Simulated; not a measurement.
# O8Ag2La2Ti, a composed functional: a self-consistent calculation at fixed positions

Program: an electronic-structure code (development build), plane waves with its own PAW datasets. The cell is a crystal's, with a point defect. It was generated, and needn't be a real material.

## Input

Lengths are in Å, energies in eV and positions fractional. Keys for the starting density, mixing and convergence are left out.

```yaml
crystal:
  lattice:
    - [3.738955, 0.00571, 0.002993]
    - [0.00571, 3.725131, -0.000719]
    - [0.010602, -0.002546, 13.177919]
  atoms:
    - { symbol: O, position: [0.994829, 0.993438, 0.248685] }
    - { symbol: O, position: [0.51937, 0.497605, 0.234449] }
    - { symbol: O, position: [0.504743, 0.469605, 0.756079] }
    - { symbol: O, position: [0.004094, 0.002333, 0.765578] }
    - { symbol: Ag, position: [0.985952, 0.511931, 0.576883] }
    - { symbol: Ag, position: [0.515702, 0.002942, 0.420032] }
    - { symbol: La, position: [0.994551, 0.491952, 0.888794] }
    - { symbol: La, position: [0.487503, 0.003456, 0.111392] }
    - { symbol: Ti, position: [0.494935, 0.971454, 0.721688] }
    - { symbol: O, position: [0.005069, 0.506369, 0.077171] }
    - { symbol: O, position: [0.472854, 0.007181, 0.923101] }
    - { symbol: O, position: [0.997242, 0.488744, 0.40924] }
    - { symbol: O, position: [0.479367, 0.019898, 0.592265] }
kpoints:
  mp_grid: { grid: [5, 5, 2], shift: [0.0, 0.0, 0.0] }
magnetization:
  spin_polarized: false
scf:
  occupations: { method: fermi_dirac }
  lower_state_search: "off"
hamiltonian:
  pseudopotentials: { kind: paw }
  xc: { exchange: b88, correlation: lda }
basis:
  ecutwfc: 420
```

## Result

- Free energy: -35145.4336 eV per cell, -2703.4949 eV per atom (its zero depends on the PAW datasets)
- Energy extrapolated to zero smearing: -35145.2751 eV per cell
- Valence electrons: 120
- k-points at the start of the run: 26
- Spin: not polarised

Electrons near each atom are the smooth valence density's integral over a sphere (radii in Å: O 0.95, Ag 1.40, La 1.40, Ti 1.40). The spheres may overlap, only waves up to 11 Å⁻¹ are summed, and the values aren't ionic charges.

| Atom | Electrons |
|---|---|
| O 1 | 5.29 |
| O 2 | 5.34 |
| O 3 | 5.82 |
| O 4 | 5.81 |
| Ag 5 | 17.86 |
| Ag 6 | 17.68 |
| La 7 | 8.25 |
| La 8 | 8.20 |
| Ti 9 | 12.43 |
| O 10 | 5.60 |
| O 11 | 5.67 |
| O 12 | 5.34 |
| O 13 | 5.72 |

Long-wave Fourier components of the smooth valence density, as its integral over the cell times exp(-iG·r), in electrons:

| h k l | d, Å | Re | Im |
|---|---|---|---|
| 0 0 1 | 13.178 | -16.9 | 11.1 |
| 0 0 2 | 6.589 | 0.68 | -2.94 |
| 0 0 3 | 4.393 | -5.71 | -7.94 |
| 1 0 0 | 3.739 | -8.20 | 1.34 |
| 0 1 0 | 3.725 | 8.29 | -0.01 |
| 1 0 1 | 3.599 | 2.60 | -0.85 |
| 1 0 -1 | 3.595 | -0.22 | -4.85 |
| 0 1 -1 | 3.585 | -0.96 | 1.57 |
| 0 1 1 | 3.584 | -1.85 | -2.61 |
| 0 0 4 | 3.295 | -5.10 | 4.02 |
| 1 0 2 | 3.254 | 6.95 | -8.21 |
| 1 0 -2 | 3.250 | 8.33 | 8.38 |
| 0 1 -2 | 3.243 | -9.33 | -11.7 |
| 0 1 2 | 3.242 | -5.74 | 10.8 |

This state isn't known to be the ground state.
